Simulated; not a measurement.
# Au6Mn2, PBEsol: a self-consistent calculation at fixed positions

Program: an electronic-structure code (development build), plane waves with its own PAW datasets. The cell is a known structure type with other elements put in, at an estimated volume. It was generated, and needn't be a real material.

## Input

Lengths are in Å, energies in eV and positions fractional. Keys for the starting density, mixing and convergence are left out.

```yaml
crystal:
  lattice:
    - [5.65134794, 0.0, 0.0]
    - [0.0, 4.65333087, 0.0]
    - [0.0, 0.0, 4.97375683]
  atoms:
    - { symbol: Au, position: [0.0, 0.5, 0.345] }
    - { symbol: Au, position: [0.5, 0.0, 0.655] }
    - { symbol: Au, position: [0.25, 0.0, 0.155] }
    - { symbol: Au, position: [0.75, 0.0, 0.155] }
    - { symbol: Au, position: [0.75, 0.5, 0.845] }
    - { symbol: Au, position: [0.25, 0.5, 0.845] }
    - { symbol: Mn, position: [0.0, 0.0, 0.655] }
    - { symbol: Mn, position: [0.5, 0.5, 0.345] }
kpoints:
  mp_grid: { grid: [3, 4, 4], shift: [0.0, 0.0, 0.0] }
magnetization:
  spin_polarized: false
scf:
  occupations: { method: methfessel_paxton, width: 0.0667 }
  lower_state_search: "off"
hamiltonian:
  pseudopotentials: { kind: paw }
  xc: pbesol
basis:
  ecutwfc: 420
```

## Result

- Free energy: -85776.2526 eV per cell, -10722.0316 eV per atom (its zero depends on the PAW datasets)
- Energy extrapolated to zero smearing: -85776.2502 eV per cell
- Valence electrons: 144
- k-points at the start of the run: 18
- Spin: not polarised

Electrons near each atom are the smooth valence density's integral over a sphere (radii in Å: Au 1.40, Mn 1.40). The spheres may overlap, only waves up to 11 Å⁻¹ are summed, and the values aren't ionic charges.

| Atom | Electrons |
|---|---|
| Au 1 | 17.90 |
| Au 2 | 17.90 |
| Au 3 | 17.91 |
| Au 4 | 17.91 |
| Au 5 | 17.91 |
| Au 6 | 17.91 |
| Mn 7 | 14.21 |
| Mn 8 | 14.21 |

Long-wave Fourier components of the smooth valence density, as the integral over the cell of the density times exp(-iG·r), in electrons:

| h k l | d, Å | Re | Im |
|---|---|---|---|
| 0 0 1 | 4.974 | 3.14 | 0.00 |
| 1 0 1 | 3.734 | 0.00 | -3.47 |
| 1 0 -1 | 3.734 | 0.00 | 3.47 |
| 1 1 0 | 3.592 | -3.94 | 0.00 |
| 1 -1 0 | 3.592 | -3.94 | 0.00 |
| 0 1 1 | 3.398 | 0.00 | -2.95 |
| 0 1 -1 | 3.398 | 0.00 | 2.95 |
| 1 1 1 | 2.912 | 1.36 | 0.00 |
| 1 1 -1 | 2.912 | 1.36 | 0.00 |
| 1 -1 1 | 2.912 | 1.36 | 0.00 |
| 1 -1 -1 | 2.912 | 1.36 | 0.00 |
| 2 0 0 | 2.826 | -2.25 | 0.00 |
| 0 0 2 | 2.487 | -27.8 | 0.00 |
| 2 0 1 | 2.457 | -42.0 | 0.00 |

This state isn't known to be the ground state. Spin polarisation was switched off, and a magnetic state may lie much lower.
